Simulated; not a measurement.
# Li2Bi, a composed functional: a self-consistent calculation at fixed positions

Program: an electronic-structure code (development build), plane waves with its own PAW datasets. The cell is a known structure type with other elements put in, at an estimated volume. It was generated, and needn't be a real material.

## Input

Lengths are in Å, energies in eV and positions fractional. Keys for the starting density, mixing and convergence are left out.

```yaml
crystal:
  lattice:
    - [4.789273, 0.0, 0.0]
    - [-2.394637, 4.147636, 0.0]
    - [0.0, 0.0, 3.027505]
  atoms:
    - { symbol: Li, position: [0.3333, 0.6667, 0.5] }
    - { symbol: Li, position: [0.6666, 0.3333, 0.5] }
    - { symbol: Bi, position: [0.0, 0.0, 0.0] }
kpoints:
  mp_grid: { grid: [3, 3, 4], shift: [0, 0, 0] }
magnetization:
  spin_polarized: false
scf:
  occupations: { method: fermi_dirac, width: 0.0229 }
hamiltonian:
  pseudopotentials: { kind: paw }
  xc:
    exchange: pbe
    correlation: pbe
    exx: [{ coeff: 0.299, omega: 0.67 }, { coeff: 0.059 }]
basis:
  ecutwfc: 420
```

## Result

The hybrid ran on the mesh above. Its free energy and density were then corrected to a 4×4×6 mesh, by adding the change that a PBE run showed between the two meshes.

- Free energy: -12810.6004 eV per cell, -4270.2001 eV per atom (its zero depends on the PAW datasets)
- Valence electrons: 21
- k-points at the start of the run: 12
- Spin: not polarised

Electrons near each atom are the smooth valence density's integral over a sphere (radii in Å: Li 1.40, Bi 1.40). The spheres may overlap, only waves up to 11 Å⁻¹ are summed, and the values aren't ionic charges.

| Atom | Electrons |
|---|---|
| Li 1 | 2.55 |
| Li 2 | 2.55 |
| Bi 3 | 12.99 |

Long-wave Fourier components of the smooth valence density, as its integral over the cell times exp(-iG·r), in electrons:

| h k l | d, Å | Re | Im |
|---|---|---|---|
| 0 1 0 | 4.148 | 8.38 | 0.00 |
| 1 0 0 | 4.148 | 8.38 | 0.00 |
| 1 -1 0 | 4.148 | 8.38 | 0.00 |
| 0 0 1 | 3.027 | 4.36 | 0.00 |
| 0 1 1 | 2.445 | 7.70 | 0.00 |
| 0 1 -1 | 2.445 | 7.70 | 0.00 |
| 1 0 1 | 2.445 | 7.70 | 0.00 |
| 1 0 -1 | 2.445 | 7.70 | 0.00 |
| 1 -1 1 | 2.445 | 7.70 | 0.00 |
| 1 -1 -1 | 2.445 | 7.70 | 0.00 |
| 1 1 0 | 2.395 | 9.07 | 0.00 |
| 1 -2 0 | 2.395 | 9.07 | 0.00 |
| 2 -1 0 | 2.395 | 9.07 | 0.00 |
| 0 2 0 | 2.074 | 3.07 | 0.00 |

This state isn't known to be the ground state.
